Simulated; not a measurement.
# Ba2Cd, PBE: a self-consistent calculation at fixed positions

Program: an electronic-structure code (development build), plane waves with its own PAW datasets. The cell is a crystal's, with a point defect. It was generated, and needn't be a real material.

## Input

Lengths are in Å, energies in eV and positions fractional. Keys for the starting density, mixing and convergence are left out.

```yaml
crystal:
  lattice:
    - [0.114517, 4.229503, -0.006133]
    - [4.19975, 0.114517, -0.013976]
    - [2.181997, 2.18292, -7.768669]
  atoms:
    - { symbol: Ba, position: [0.991302, 0.009298, 0.010458] }
    - { symbol: Ba, position: [0.374349, 0.366131, 0.246522] }
    - { symbol: Cd, position: [0.640376, 0.61988, 0.743983] }
kpoints:
  mp_grid: { grid: [5, 5, 3], shift: [0.0, 0.5, 0.5] }
magnetization:
  spin_polarized: false
scf:
  occupations: { method: fermi_dirac, width: 0.0788 }
  lower_state_search: "off"
hamiltonian:
  pseudopotentials: { kind: paw }
  xc: pbe
basis:
  ecutwfc: 420
```

## Result

- Free energy: -20152.5476 eV per cell, -6717.5159 eV per atom (its zero depends on the PAW datasets)
- Energy extrapolated to zero smearing: -20152.5082 eV per cell
- Valence electrons: 40
- k-points at the start of the run: 38
- Spin: not polarised

Electrons near each atom are the smooth valence density's integral over a sphere (radii in Å: Ba 1.40, Cd 1.40). The spheres may overlap, only waves up to 11 Å⁻¹ are summed, and the values aren't ionic charges.

| Atom | Electrons |
|---|---|
| Ba 1 | 7.46 |
| Ba 2 | 7.44 |
| Cd 3 | 18.61 |

Long-wave Fourier components of the smooth valence density, as its integral over the cell times exp(-iG·r), in electrons:

| h k l | d, Å | Re | Im |
|---|---|---|---|
| 0 0 1 | 7.758 | 7.72 | 9.90 |
| 1 0 1 | 4.079 | -10.4 | -7.03 |
| 1 0 0 | 4.074 | -8.54 | 8.87 |
| 0 1 1 | 4.056 | -9.16 | -9.28 |
| 0 1 0 | 4.043 | -9.81 | 6.69 |
| 0 0 2 | 3.879 | -15.5 | -2.07 |
| 1 0 2 | 3.276 | 16.3 | -7.66 |
| 0 1 2 | 3.268 | 17.3 | -6.63 |
| 1 0 -1 | 3.268 | 17.8 | 6.27 |
| 0 1 -1 | 3.248 | 16.7 | 7.34 |
| 1 1 1 | 3.061 | 20.5 | -0.32 |
| 1 -1 0 | 2.899 | 19.3 | -1.50 |
| 1 1 2 | 2.854 | 3.18 | 9.54 |
| 1 1 0 | 2.841 | 2.00 | -9.91 |

This state isn't known to be the ground state.
